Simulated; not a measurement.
# Ba7O8, PBE +U: a self-consistent calculation at fixed positions

Program: an electronic-structure code (development build), plane waves with its own PAW datasets. The cell is a crystal's, with a point defect. It was generated, and needn't be a real material.

## Input

Lengths are in Å, energies in eV and positions fractional. Keys for the starting density, mixing and convergence are left out.

```yaml
crystal:
  lattice:
    - [0.0, 5.5935147, 5.5935147]
    - [5.5935147, 0.0, 5.5935147]
    - [5.5935147, 5.5935147, 0.0]
  atoms:
    - { symbol: Ba, position: [0.991503803, 0.008496197, 0.508137278] }
    - { symbol: Ba, position: [0.0, 0.5, 0.0] }
    - { symbol: Ba, position: [0.991503803, 0.491862722, 0.508137278] }
    - { symbol: Ba, position: [0.508137278, 0.008496197, 0.991503803] }
    - { symbol: Ba, position: [0.5, 0.0, 0.5] }
    - { symbol: Ba, position: [0.508137278, 0.491862722, 0.991503803] }
    - { symbol: Ba, position: [0.508318674, 0.491681326, 0.508318674] }
    - { symbol: O, position: [0.25, 0.25, 0.25] }
    - { symbol: O, position: [0.255394534, 0.255394534, 0.744605466] }
    - { symbol: O, position: [0.255394534, 0.744605466, 0.255394534], spin: 1.0 }
    - { symbol: O, position: [0.255394534, 0.744605466, 0.744605466] }
    - { symbol: O, position: [0.744605466, 0.255394534, 0.255394534] }
    - { symbol: O, position: [0.744605466, 0.255394534, 0.744605466] }
    - { symbol: O, position: [0.744605466, 0.744605466, 0.255394534] }
    - { symbol: O, position: [0.75, 0.75, 0.75] }
kpoints:
  mp_grid: { grid: [3, 3, 3], shift: [0.0, 0.0, 0.0] }
magnetization:
  spin_polarized: true
scf:
  occupations: { method: gaussian, width: 0.0167 }
hamiltonian:
  pseudopotentials: { kind: paw }
  xc: pbe
  hubbard:
    projectors: all-electron-ortho-atomic
    sites: [{ species: O, l: p, u_eff: 6.23 }]
basis:
  ecutwfc: 420
total_charge: -1
```

## Result

- Free energy: -46181.7334 eV per cell, -3078.7822 eV per atom (its zero depends on the PAW datasets)
- Energy extrapolated to zero smearing: -46181.7334 eV per cell
- Valence electrons: 119
- k-points at the start of the run: 6
- Spin: collinear
- Total spin moment of the cell: about 1.0 μB

Electrons near each atom are the smooth valence density's integral over a sphere (radii in Å: Ba 1.40, O 0.95). The spheres may overlap, only waves up to 11 Å⁻¹ are summed, and the values aren't ionic charges. The spin moments are the program's own, from other spheres that don't overlap.

| Atom | Electrons | Spin moment, μB |
|---|---|---|
| Ba 1 | 7.39 | 0.00 |
| Ba 2 | 7.39 | 0.00 |
| Ba 3 | 7.39 | 0.00 |
| Ba 4 | 7.39 | 0.00 |
| Ba 5 | 7.39 | 0.00 |
| Ba 6 | 7.39 | 0.00 |
| Ba 7 | 7.43 | 0.01 |
| O 8 | 5.67 | 0.00 |
| O 9 | 5.64 | 0.00 |
| O 10 | 5.43 | 0.92 |
| O 11 | 5.64 | 0.00 |
| O 12 | 5.64 | 0.00 |
| O 13 | 5.68 | 0.01 |
| O 14 | 5.64 | 0.00 |
| O 15 | 5.67 | 0.00 |

Long-wave Fourier components of the smooth valence density, as its integral over the cell times exp(-iG·r), in electrons:

| h k l | d, Å | Re | Im |
|---|---|---|---|
| 0 0 1 | 6.459 | -8.66 | 2.25 |
| 0 1 0 | 6.459 | -8.66 | -2.25 |
| 1 0 0 | 6.459 | -8.66 | 2.25 |
| 1 1 1 | 6.459 | -8.66 | 2.25 |
| 0 1 1 | 5.593 | -7.06 | 0.00 |
| 1 0 1 | 5.593 | -6.26 | -0.78 |
| 1 1 0 | 5.593 | -7.06 | 0.00 |
| 1 2 1 | 3.955 | -5.33 | 0.00 |
| 2 1 1 | 3.955 | -4.83 | -0.53 |
| 0 1 -1 | 3.955 | -4.83 | 0.53 |
| 1 0 -1 | 3.955 | -5.33 | 0.00 |
| 1 1 2 | 3.955 | -4.83 | -0.53 |
| 1 -1 0 | 3.955 | -4.83 | -0.53 |
| 0 1 2 | 3.373 | -3.81 | -0.32 |

This state isn't known to be the ground state.
